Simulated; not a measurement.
# H2Al2B2, a composed functional: a self-consistent calculation at fixed positions

Program: an electronic-structure code (development build), plane waves with its own PAW datasets. The cell is a known structure type with other elements put in, at an estimated volume. It was generated, and needn't be a real material.

## Input

Lengths are in Å, energies in eV and positions fractional. Keys for the starting density, mixing and convergence are left out.

```yaml
crystal:
  lattice:
    - [2.942812, 0.0, 0.0]
    - [1.471406, -6.390938, 0.0]
    - [0.0, 0.0, -2.851263]
  atoms:
    - { symbol: H, position: [0.91002, 0.17996, 0.75] }
    - { symbol: H, position: [0.08998, 0.82004, 0.25] }
    - { symbol: Al, position: [0.30058, 0.39884, 0.25] }
    - { symbol: Al, position: [0.69942, 0.60116, 0.75] }
    - { symbol: B, position: [0.4645, 0.071, 0.25] }
    - { symbol: B, position: [0.5355, 0.929, 0.75] }
kpoints:
  mp_grid: { grid: [6, 3, 6], shift: [0.0, 0.0, 0.5] }
magnetization:
  spin_polarized: false
scf:
  occupations: { method: gaussian, width: 0.1272 }
  lower_state_search: "off"
hamiltonian:
  pseudopotentials: { kind: paw }
  xc: { exchange: r2scan, correlation: pbe }
basis:
  ecutwfc: 500
```

## Result

- Free energy: -1419.6987 eV per cell, -236.6165 eV per atom (its zero depends on the PAW datasets)
- Energy extrapolated to zero smearing: -1419.6914 eV per cell
- Valence electrons: 14
- k-points at the start of the run: 30
- Spin: not polarised

Electrons near each atom are the smooth valence density's integral over a sphere (radii in Å: H 0.66, Al 1.40, B 1.15). The spheres may overlap, only waves up to 11 Å⁻¹ are summed, and the values aren't ionic charges.

| Atom | Electrons |
|---|---|
| H 1 | 0.51 |
| H 2 | 0.51 |
| Al 3 | 2.66 |
| Al 4 | 2.66 |
| B 5 | 3.02 |
| B 6 | 3.02 |

Long-wave Fourier components of the smooth valence density, as its integral over the cell times exp(-iG·r), in electrons:

| h k l | d, Å | Re | Im |
|---|---|---|---|
| 0 1 0 | 6.391 | 1.93 | 0.00 |
| 0 2 0 | 3.196 | 1.46 | 0.00 |
| 1 0 0 | 2.868 | -1.97 | 0.00 |
| 1 1 0 | 2.868 | -1.97 | 0.00 |
| 0 1 1 | 2.604 | -0.17 | 0.00 |
| 0 1 -1 | 2.604 | 0.17 | 0.00 |
| 1 2 0 | 2.421 | -1.49 | 0.00 |
| 1 -1 0 | 2.421 | -1.49 | 0.00 |
| 0 3 0 | 2.130 | -0.84 | 0.00 |
| 0 2 1 | 2.127 | -0.35 | 0.00 |
| 0 2 -1 | 2.127 | 0.35 | 0.00 |
| 1 0 1 | 2.022 | -0.39 | 0.00 |
| 1 0 -1 | 2.022 | 0.39 | 0.00 |
| 1 1 1 | 2.022 | 0.39 | 0.00 |

This state isn't known to be the ground state.
